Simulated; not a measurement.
# CsZn4Ge3, HSE06: a self-consistent calculation at fixed positions

Program: an electronic-structure code (development build), plane waves with its own PAW datasets. The cell is a known structure type with other elements put in, then strained and with its atoms displaced. It was generated, and needn't be a real material.

## Input

Lengths are in Å, energies in eV and positions fractional. Keys for the starting density, mixing and convergence are left out.

```yaml
crystal:
  lattice:
    - [4.165365, -0.041484, 0.040891]
    - [-0.041484, 3.954192, 0.050691]
    - [0.101428, 0.125737, 10.249061]
  atoms:
    - { symbol: Cs, position: [0.991753, 0.994332, 0.503179] }
    - { symbol: Zn, position: [0.99384, 0.504748, 0.166702] }
    - { symbol: Zn, position: [0.516727, 0.977902, 0.150272] }
    - { symbol: Zn, position: [0.96467, 0.483541, 0.830996] }
    - { symbol: Zn, position: [0.491707, 0.996199, 0.8521] }
    - { symbol: Ge, position: [0.483242, 0.524597, 0.295009] }
    - { symbol: Ge, position: [0.507202, 0.485801, 0.701405] }
    - { symbol: Ge, position: [0.983689, 0.006295, 0.998977] }
kpoints:
  mp_grid: { grid: [3, 4, 1], shift: [0, 0, 0] }
magnetization:
  spin_polarized: false
scf:
  occupations: { method: fermi_dirac }
hamiltonian:
  pseudopotentials: { kind: paw }
  xc: hse06
basis:
  ecutwfc: 420
```

## Result

The hybrid ran on the mesh above. Its free energy and density were then corrected to a 4×5×2 mesh, by adding the change that a PBE run showed between the two meshes.

- Free energy: -31837.9186 eV per cell, -3979.7398 eV per atom (its zero depends on the PAW datasets)
- Valence electrons: 99
- k-points at the start of the run: 7
- Spin: not polarised

Electrons near each atom are the smooth valence density's integral over a sphere (radii in Å: Cs 1.40, Zn 1.40, Ge 1.40). The spheres may overlap, only waves up to 11 Å⁻¹ are summed, and the values aren't ionic charges.

| Atom | Electrons |
|---|---|
| Cs 1 | 6.71 |
| Zn 2 | 11.37 |
| Zn 3 | 11.42 |
| Zn 4 | 11.37 |
| Zn 5 | 11.41 |
| Ge 6 | 13.03 |
| Ge 7 | 13.01 |
| Ge 8 | 13.13 |

Long-wave Fourier components of the smooth valence density, as its integral over the cell times exp(-iG·r), in electrons:

| h k l | d, Å | Re | Im |
|---|---|---|---|
| 0 0 1 | 10.245 | 22.7 | 0.14 |
| 0 0 2 | 5.122 | -19.1 | -0.59 |
| 1 0 0 | 4.164 | -6.72 | 3.78 |
| 0 1 0 | 3.953 | -6.47 | 1.30 |
| 1 0 1 | 3.885 | 8.94 | 2.67 |
| 1 0 -1 | 3.831 | 12.7 | 2.45 |
| 0 1 1 | 3.720 | 19.1 | -0.08 |
| 0 1 -1 | 3.657 | 10.1 | -0.29 |
| 0 0 3 | 3.415 | -12.4 | 0.96 |
| 1 0 2 | 3.263 | 27.4 | 0.35 |
| 1 0 -2 | 3.200 | 25.5 | 0.40 |
| 0 1 2 | 3.168 | 34.0 | -0.22 |
| 0 1 -2 | 3.092 | 32.2 | -1.68 |
| 1 -1 0 | 2.897 | -2.02 | 2.79 |

This state isn't known to be the ground state.
